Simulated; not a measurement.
# Ti2B2O8, a composed functional: a self-consistent calculation at fixed positions

Program: an electronic-structure code (development build), plane waves with its own PAW datasets. The cell is a known structure type with other elements put in, then strained and with its atoms displaced. It was generated, and needn't be a real material.

## Input

Lengths are in Å, energies in eV and positions fractional. Keys for the starting density, mixing and convergence are left out.

```yaml
crystal:
  lattice:
    - [-3.070701, 3.042953, 2.713155]
    - [3.038053, -3.063606, 2.699543]
    - [3.036729, 3.029635, -2.736591]
  atoms:
    - { symbol: Ti, position: [0.87594, 0.115784, 0.738943] }
    - { symbol: Ti, position: [0.12498, 0.875183, 0.254801] }
    - { symbol: B, position: [0.628979, 0.383868, 0.252998] }
    - { symbol: B, position: [0.377936, 0.631766, 0.753258] }
    - { symbol: O, position: [0.261065, 0.18623, 0.057584] }
    - { symbol: O, position: [0.197792, 0.624854, 0.928416] }
    - { symbol: O, position: [0.619228, 0.193061, 0.420782] }
    - { symbol: O, position: [0.205026, 0.276725, 0.577071] }
    - { symbol: O, position: [0.734056, 0.796288, 0.924812] }
    - { symbol: O, position: [0.791187, 0.730146, 0.421344] }
    - { symbol: O, position: [0.368032, 0.810287, 0.56523] }
    - { symbol: O, position: [0.808741, 0.388502, 0.072297] }
kpoints:
  mp_grid: { grid: [5, 5, 4], shift: [0.0, 0.5, 0.0] }
magnetization:
  spin_polarized: false
scf:
  occupations: { method: fermi_dirac, width: 0.0518 }
  lower_state_search: "off"
hamiltonian:
  pseudopotentials: { kind: paw }
  xc:
    exchange: { pbe: { weight: 1.0, kappa: 1.095, mu: 0.1579 } }
    correlation: pbe
basis:
  ecutwfc: 420
```

## Result

- Free energy: -9784.0248 eV per cell, -815.3354 eV per atom (its zero depends on the PAW datasets)
- Energy extrapolated to zero smearing: -9783.9919 eV per cell
- Valence electrons: 78
- k-points at the start of the run: 51
- Spin: not polarised

Electrons near each atom are the smooth valence density's integral over a sphere (radii in Å: Ti 1.40, B 1.15, O 0.95). The spheres may overlap, only waves up to 11 Å⁻¹ are summed, and the values aren't ionic charges.

| Atom | Electrons |
|---|---|
| Ti 1 | 11.92 |
| Ti 2 | 12.07 |
| B 3 | 5.27 |
| B 4 | 5.23 |
| O 5 | 5.78 |
| O 6 | 5.79 |
| O 7 | 5.80 |
| O 8 | 5.83 |
| O 9 | 5.81 |
| O 10 | 5.88 |
| O 11 | 5.80 |
| O 12 | 5.79 |

Long-wave Fourier components of the smooth valence density, as its integral over the cell times exp(-iG·r), in electrons:

| h k l | d, Å | Re | Im |
|---|---|---|---|
| 1 -1 0 | 4.319 | 0.82 | -0.76 |
| 0 0 1 | 4.270 | -0.57 | 0.03 |
| 1 0 -1 | 4.066 | 7.69 | -0.42 |
| 0 1 -1 | 4.056 | -9.37 | 0.01 |
| 1 0 0 | 4.025 | 8.03 | -0.32 |
| 0 1 0 | 4.017 | 8.27 | 0.99 |
| 1 -1 -1 | 3.037 | 23.7 | -1.70 |
| 1 -1 1 | 3.036 | -22.9 | 0.29 |
| 1 1 -1 | 2.706 | -0.12 | -0.47 |
| 2 -1 -1 | 2.444 | -0.70 | -0.98 |
| 1 -2 1 | 2.438 | 2.32 | 0.15 |
| 2 -1 0 | 2.435 | 2.09 | 1.25 |
| 1 0 -2 | 2.433 | 1.15 | -0.03 |
| 0 1 -2 | 2.431 | 2.61 | -0.12 |

This state isn't known to be the ground state.
